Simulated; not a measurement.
# AuGd2B4Al6, r2SCAN: a self-consistent calculation at fixed positions

Program: an electronic-structure code (development build), plane waves with its own PAW datasets. The cell is a known structure type with other elements put in, then strained and with its atoms displaced. It was generated, and needn't be a real material.

## Input

Lengths are in Å, energies in eV and positions fractional. Keys for the starting density, mixing and convergence are left out.

```yaml
crystal:
  lattice:
    - [3.913419, 0.024431, 0.001894]
    - [-1.935551, 3.349621, 0.000231]
    - [-1.942004, 1.113892, 15.711029]
  atoms:
    - { symbol: Au, position: [0.979954, 0.977401, 0.99621] }
    - { symbol: Gd, position: [0.439175, 0.573186, 0.300735] }
    - { symbol: Gd, position: [0.568926, 0.42996, 0.699424] }
    - { symbol: B, position: [0.142515, 0.846285, 0.405169] }
    - { symbol: B, position: [0.876726, 0.144558, 0.594853] }
    - { symbol: B, position: [0.721013, 0.25084, 0.198331] }
    - { symbol: B, position: [0.301042, 0.755264, 0.797696] }
    - { symbol: Al, position: [0.825397, 0.17396, 0.443922] }
    - { symbol: Al, position: [0.145363, 0.780345, 0.558043] }
    - { symbol: Al, position: [0.710054, 0.317574, 0.054233] }
    - { symbol: Al, position: [0.308923, 0.669104, 0.945941] }
    - { symbol: Al, position: [0.054054, 0.941743, 0.1601] }
    - { symbol: Al, position: [0.939945, 0.007202, 0.844996] }
kpoints:
  mp_grid: { grid: [5, 5, 2], shift: [0.5, 0.5, 0.0] }
magnetization:
  spin_polarized: false
scf:
  occupations: { method: fermi_dirac }
  lower_state_search: standard
hamiltonian:
  pseudopotentials: { kind: paw }
  xc: r2scan
basis:
  ecutwfc: 500
```

## Result

- Free energy: -35710.3300 eV per cell, -2746.9485 eV per atom (its zero depends on the PAW datasets)
- Energy extrapolated to zero smearing: -35710.1487 eV per cell
- Valence electrons: 85
- k-points at the start of the run: 26
- Spin: not polarised

Electrons near each atom are the smooth valence density's integral over a sphere (radii in Å: Au 1.40, Gd 1.40, B 1.15, Al 1.40). The spheres may overlap, only waves up to 11 Å⁻¹ are summed, and the values aren't ionic charges.

| Atom | Electrons |
|---|---|
| Au 1 | 18.70 |
| Gd 2 | 15.85 |
| Gd 3 | 15.86 |
| B 4 | 2.65 |
| B 5 | 2.69 |
| B 6 | 2.72 |
| B 7 | 2.69 |
| Al 8 | 2.20 |
| Al 9 | 2.22 |
| Al 10 | 2.72 |
| Al 11 | 2.79 |
| Al 12 | 2.30 |
| Al 13 | 2.42 |

Long-wave Fourier components of the smooth valence density, as its integral over the cell times exp(-iG·r), in electrons:

| h k l | d, Å | Re | Im |
|---|---|---|---|
| 0 0 1 | 15.712 | 7.71 | 0.45 |
| 0 0 2 | 7.856 | -5.79 | 0.77 |
| 0 0 3 | 5.237 | 33.8 | 1.17 |
| 0 0 4 | 3.928 | 19.2 | 1.52 |
| 1 0 0 | 3.392 | -5.14 | 2.25 |
| 1 0 -1 | 3.365 | 23.2 | 1.22 |
| 1 -1 -1 | 3.355 | -5.07 | -0.54 |
| 0 1 0 | 3.353 | -4.63 | 2.36 |
| 1 -1 0 | 3.330 | 22.9 | -0.23 |
| 0 1 1 | 3.328 | 24.1 | 1.96 |
| 1 0 1 | 3.268 | 10.1 | 1.97 |
| 1 -1 -2 | 3.234 | 10.7 | -0.70 |
| 0 1 -1 | 3.232 | 9.87 | 1.40 |
| 1 0 -2 | 3.198 | 20.9 | 1.11 |

This state isn't known to be the ground state.
